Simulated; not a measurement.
# Ta8Sm6, r2SCAN +U: a self-consistent calculation at fixed positions

Program: an electronic-structure code (development build), plane waves with its own PAW datasets. The cell is a known structure type with other elements put in, at an estimated volume. It was generated, and needn't be a real material.

## Input

Lengths are in Å, energies in eV and positions fractional. Keys for the starting density, mixing and convergence are left out.

```yaml
crystal:
  lattice:
    - [-4.155174, 4.155174, 4.155174]
    - [4.155174, -4.155174, 4.155174]
    - [4.155174, 4.155174, -4.155174]
  atoms:
    - { symbol: Ta, position: [0.166, 0.166, 0.166] }
    - { symbol: Ta, position: [0.834, 0.5, 0.0] }
    - { symbol: Ta, position: [0.5, 0.0, 0.334] }
    - { symbol: Ta, position: [0.0, 0.834, 0.5] }
    - { symbol: Ta, position: [0.334, 0.5, 0.0] }
    - { symbol: Ta, position: [0.666, 0.666, 0.666] }
    - { symbol: Ta, position: [0.0, 0.334, 0.5] }
    - { symbol: Ta, position: [0.5, 0.0, 0.834] }
    - { symbol: Sm, position: [0.25, 0.625, 0.375] }
    - { symbol: Sm, position: [0.375, 0.25, 0.625] }
    - { symbol: Sm, position: [0.75, 0.875, 0.125] }
    - { symbol: Sm, position: [0.125, 0.75, 0.875] }
    - { symbol: Sm, position: [0.625, 0.375, 0.25] }
    - { symbol: Sm, position: [0.875, 0.125, 0.75] }
kpoints:
  mp_grid: { grid: [3, 3, 3], shift: [0.5, 0.5, 0.5] }
magnetization:
  spin_polarized: false
scf:
  occupations: { method: fermi_dirac }
hamiltonian:
  pseudopotentials: { kind: paw }
  xc: r2scan
  hubbard:
    projectors: all-electron-ortho-atomic
    sites: [{ species: Sm, l: f, u_eff: 4.92 }]
basis:
  ecutwfc: 500
```

## Result

- Free energy: -129047.8795 eV per cell, -9217.7057 eV per atom (its zero depends on the PAW datasets)
- Energy extrapolated to zero smearing: -129047.5893 eV per cell
- Valence electrons: 200
- k-points at the start of the run: 14 (the crystal's symmetry wasn't imposed)
- Spin: not polarised

Electrons near each atom are the smooth valence density's integral over a sphere (radii in Å: Ta 1.40, Sm 1.40). The spheres may overlap, only waves up to 11 Å⁻¹ are summed, and the values aren't ionic charges.

| Atom | Electrons |
|---|---|
| Ta 1 | 11.27 |
| Ta 2 | 11.27 |
| Ta 3 | 11.27 |
| Ta 4 | 11.29 |
| Ta 5 | 11.27 |
| Ta 6 | 11.27 |
| Ta 7 | 11.29 |
| Ta 8 | 11.27 |
| Sm 9 | 14.32 |
| Sm 10 | 14.32 |
| Sm 11 | 14.32 |
| Sm 12 | 14.32 |
| Sm 13 | 14.32 |
| Sm 14 | 14.32 |

Eigenvalues of the Hubbard occupation matrices (for one spin):

- Sm 9 4f: 0.00 0.00 0.01 0.01 0.91 0.92 0.93
- Sm 10 4f: 0.00 0.00 0.01 0.01 0.91 0.92 0.93
- Sm 11 4f: 0.00 0.00 0.01 0.01 0.91 0.92 0.93
- Sm 12 4f: 0.00 0.00 0.01 0.01 0.91 0.92 0.93
- Sm 13 4f: 0.00 0.00 0.01 0.01 0.91 0.92 0.93
- Sm 14 4f: 0.00 0.00 0.01 0.01 0.91 0.92 0.93

Long-wave Fourier components of the smooth valence density, as its integral over the cell times exp(-iG·r), in electrons:

| h k l | d, Å | Re | Im |
|---|---|---|---|
| 0 0 1 | 5.876 | 0.04 | 0.00 |
| 1 0 0 | 5.876 | -0.04 | 0.00 |
| 1 0 -1 | 5.876 | 0.04 | 0.00 |
| 0 1 1 | 3.393 | -2.87 | 14.7 |
| 0 1 -2 | 3.393 | -2.87 | 14.7 |
| 0 2 -1 | 3.393 | 2.88 | 14.6 |
| 1 0 1 | 3.393 | -2.95 | 14.7 |
| 1 0 -2 | 3.393 | 2.95 | -14.7 |
| 1 1 0 | 3.393 | -2.87 | 14.7 |
| 1 1 -2 | 3.393 | 2.87 | -14.7 |
| 1 -2 0 | 3.393 | -2.88 | 14.6 |
| 1 -2 1 | 3.393 | 2.88 | -14.6 |
| 2 0 -1 | 3.393 | -2.95 | -14.7 |
| 2 -1 0 | 3.393 | 2.87 | 14.7 |

This state isn't known to be the ground state.
